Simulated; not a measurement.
# BaBr2, r2SCAN0: a self-consistent calculation at fixed positions

Program: an electronic-structure code (development build), plane waves with its own PAW datasets. The cell is a known structure type with other elements put in, then strained and with its atoms displaced. It was generated, and needn't be a real material.

## Input

Lengths are in Å, energies in eV and positions fractional. Keys for the starting density, mixing and convergence are left out.

```yaml
crystal:
  lattice:
    - [0.101338, 3.678158, 3.629285]
    - [3.736775, 0.06887, 3.661753]
    - [3.713533, 3.687383, 0.092113]
  atoms:
    - { symbol: Ba, position: [0.037826, 0.97831, 0.97006] }
    - { symbol: Br, position: [0.249073, 0.252298, 0.273892] }
    - { symbol: Br, position: [0.728754, 0.748074, 0.824726] }
kpoints:
  mp_grid: { grid: [3, 3, 3], shift: [0, 0, 0] }
magnetization:
  spin_polarized: false
scf:
  occupations: { method: fermi_dirac }
hamiltonian:
  pseudopotentials: { kind: paw }
  xc: r2scan0
basis:
  ecutwfc: 500
```

## Result

The hybrid ran on the mesh above. Its free energy and density were then corrected to a 4×4×4 mesh, by adding the change that an r2SCAN run showed between the two meshes.

- Free energy: -11556.3429 eV per cell, -3852.1143 eV per atom (its zero depends on the PAW datasets)
- Valence electrons: 24
- k-points at the start of the run: 14
- Spin: not polarised

Electrons near each atom are the smooth valence density's integral over a sphere (radii in Å: Ba 1.40, Br 1.40). The spheres may overlap, only waves up to 11 Å⁻¹ are summed, and the values aren't ionic charges.

| Atom | Electrons |
|---|---|
| Ba 1 | 7.41 |
| Br 2 | 6.24 |
| Br 3 | 6.24 |

Long-wave Fourier components of the smooth valence density, as its integral over the cell times exp(-iG·r), in electrons:

| h k l | d, Å | Re | Im |
|---|---|---|---|
| 1 1 1 | 4.304 | 4.83 | 0.65 |
| 0 1 0 | 4.198 | 5.29 | 0.73 |
| 0 0 1 | 4.161 | 6.68 | 0.56 |
| 1 0 0 | 4.148 | 4.66 | -1.30 |
| 0 1 1 | 3.672 | -3.07 | 3.95 |
| 1 0 1 | 3.647 | -3.02 | 1.66 |
| 1 1 0 | 3.598 | -3.20 | -1.00 |
| 1 1 2 | 2.615 | 6.04 | -1.50 |
| 1 2 1 | 2.615 | 6.68 | -0.47 |
| 2 1 1 | 2.582 | 6.55 | -1.08 |
| 1 -1 0 | 2.561 | 6.32 | -0.59 |
| 0 1 -1 | 2.541 | 6.13 | 1.08 |
| 1 0 -1 | 2.527 | 5.69 | 0.45 |
| 1 2 2 | 2.247 | 2.00 | 0.33 |

This state isn't known to be the ground state.
